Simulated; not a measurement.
# YRh3Ga, r2SCAN: a self-consistent calculation at fixed positions

Program: an electronic-structure code (development build), plane waves with its own PAW datasets. The cell is a known structure type with other elements put in, then strained and with its atoms displaced. It was generated, and needn't be a real material.

## Input

Lengths are in Å, energies in eV and positions fractional. Keys for the starting density, mixing and convergence are left out.

```yaml
crystal:
  lattice:
    - [4.270589, -0.118979, -0.068587]
    - [-0.118979, 4.350246, -0.004687]
    - [-0.068587, -0.004687, 4.26179]
  atoms:
    - { symbol: "Y", position: [0.02876, 0.989216, 0.982563] }
    - { symbol: Rh, position: [0.015243, 0.498864, 0.520511] }
    - { symbol: Rh, position: [0.504456, 0.018013, 0.502241] }
    - { symbol: Rh, position: [0.48947, 0.52136, 0.004668] }
    - { symbol: Ga, position: [0.511871, 0.512043, 0.491777] }
kpoints:
  mp_grid: { grid: [4, 4, 4], shift: [0.0, 0.5, 0.0] }
magnetization:
  spin_polarized: false
scf:
  occupations: { method: cold, width: 0.0545 }
  lower_state_search: "off"
hamiltonian:
  pseudopotentials: { kind: paw }
  xc: r2scan
basis:
  ecutwfc: 500
```

## Result

- Free energy: -26895.6203 eV per cell, -5379.1241 eV per atom (its zero depends on the PAW datasets)
- Energy extrapolated to zero smearing: -26895.6197 eV per cell
- Valence electrons: 75
- k-points at the start of the run: 32
- Spin: not polarised

Electrons near each atom are the smooth valence density's integral over a sphere (radii in Å: Y 1.40, Rh 1.40, Ga 1.40). The spheres may overlap, only waves up to 11 Å⁻¹ are summed, and the values aren't ionic charges.

| Atom | Electrons |
|---|---|
| Y 1 | 8.90 |
| Rh 2 | 16.71 |
| Rh 3 | 16.65 |
| Rh 4 | 16.74 |
| Ga 5 | 14.58 |

Long-wave Fourier components of the smooth valence density, as its integral over the cell times exp(-iG·r), in electrons:

| h k l | d, Å | Re | Im |
|---|---|---|---|
| 0 1 0 | 4.345 | -16.8 | 1.50 |
| 1 0 0 | 4.264 | -16.9 | -2.33 |
| 0 0 1 | 4.260 | -16.7 | 1.77 |
| 1 -1 0 | 3.131 | 3.34 | 1.05 |
| 1 0 -1 | 3.064 | 3.32 | -4.28 |
| 0 1 -1 | 3.047 | 3.49 | 2.30 |
| 0 1 1 | 3.037 | 3.61 | 2.57 |
| 1 0 1 | 2.966 | 3.75 | 0.98 |
| 1 1 0 | 2.963 | 3.49 | -0.21 |
| 1 -1 -1 | 2.549 | 22.9 | 2.20 |
| 1 -1 1 | 2.498 | 22.4 | -0.90 |
| 1 1 -1 | 2.461 | 22.4 | -0.37 |
| 1 1 1 | 2.405 | 21.4 | -3.28 |
| 0 2 0 | 2.173 | 32.7 | -4.26 |

This state isn't known to be the ground state.
